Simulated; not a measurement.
# Tl3Pd3Gd3, r2SCAN: a self-consistent calculation at fixed positions

Program: an electronic-structure code (development build), plane waves with its own PAW datasets. The cell matches entry 1523616 of the Crystallography Open Database, at 0.975 times its volume per atom.

## Input

Lengths are in Å, energies in eV and positions fractional. Keys for the starting density, mixing and convergence are left out.

```yaml
crystal:
  lattice:
    - [3.850353, 6.669004, 0.0]
    - [-3.850353, 6.669004, 0.0]
    - [0.0, 0.0, 3.774992]
  atoms:
    - { symbol: Tl, position: [0.245, 0.755, 0.0] }
    - { symbol: Tl, position: [0.755, 0.0, 0.0] }
    - { symbol: Tl, position: [0.0, 0.245, 0.0] }
    - { symbol: Pd, position: [0.0, 0.0, 0.5] }
    - { symbol: Pd, position: [0.3333, 0.3334, 0.0] }
    - { symbol: Pd, position: [0.6667, 0.6666, 0.0] }
    - { symbol: Gd, position: [0.585, 0.415, 0.5] }
    - { symbol: Gd, position: [0.415, 0.0, 0.5] }
    - { symbol: Gd, position: [0.0, 0.585, 0.5] }
kpoints:
  mp_grid: { grid: [3, 3, 5], shift: [0.0, 0.0, 0.0] }
magnetization:
  spin_polarized: false
scf:
  occupations: { method: fermi_dirac }
  lower_state_search: standard
hamiltonian:
  pseudopotentials: { kind: paw }
  xc: r2scan
basis:
  ecutwfc: 500
```

## Result

- Free energy: -83353.5851 eV per cell, -9261.5095 eV per atom (its zero depends on the PAW datasets)
- Energy extrapolated to zero smearing: -83353.3681 eV per cell
- Valence electrons: 147
- k-points at the start of the run: 23 (the crystal's symmetry wasn't imposed)
- Spin: not polarised

Electrons near each atom are the smooth valence density's integral over a sphere (radii in Å: Tl 1.40, Pd 1.40, Gd 1.40). The spheres may overlap, only waves up to 11 Å⁻¹ are summed, and the values aren't ionic charges.

| Atom | Electrons |
|---|---|
| Tl 1 | 11.52 |
| Tl 2 | 11.52 |
| Tl 3 | 11.52 |
| Pd 4 | 17.60 |
| Pd 5 | 17.40 |
| Pd 6 | 17.40 |
| Gd 7 | 15.88 |
| Gd 8 | 15.88 |
| Gd 9 | 15.88 |

Long-wave Fourier components of the smooth valence density, as its integral over the cell times exp(-iG·r), in electrons:

| h k l | d, Å | Re | Im |
|---|---|---|---|
| 0 1 0 | 6.669 | 0.57 | 0.00 |
| 1 0 0 | 6.669 | 0.59 | 0.00 |
| 1 1 0 | 6.669 | 0.59 | 0.00 |
| 1 -1 0 | 3.850 | 17.5 | -7.01 |
| 1 2 0 | 3.850 | 17.5 | -7.01 |
| 2 1 0 | 3.850 | 17.5 | 7.01 |
| 0 0 1 | 3.775 | 2.03 | 0.00 |
| 0 2 0 | 3.334 | 14.8 | 0.00 |
| 2 0 0 | 3.334 | 14.8 | 0.00 |
| 2 2 0 | 3.334 | 14.8 | 0.00 |
| 0 1 1 | 3.285 | -8.90 | 0.00 |
| 0 1 -1 | 3.285 | -8.90 | 0.00 |
| 1 0 1 | 3.285 | -8.88 | 0.00 |
| 1 0 -1 | 3.285 | -8.88 | 0.00 |

This state isn't known to be the ground state.
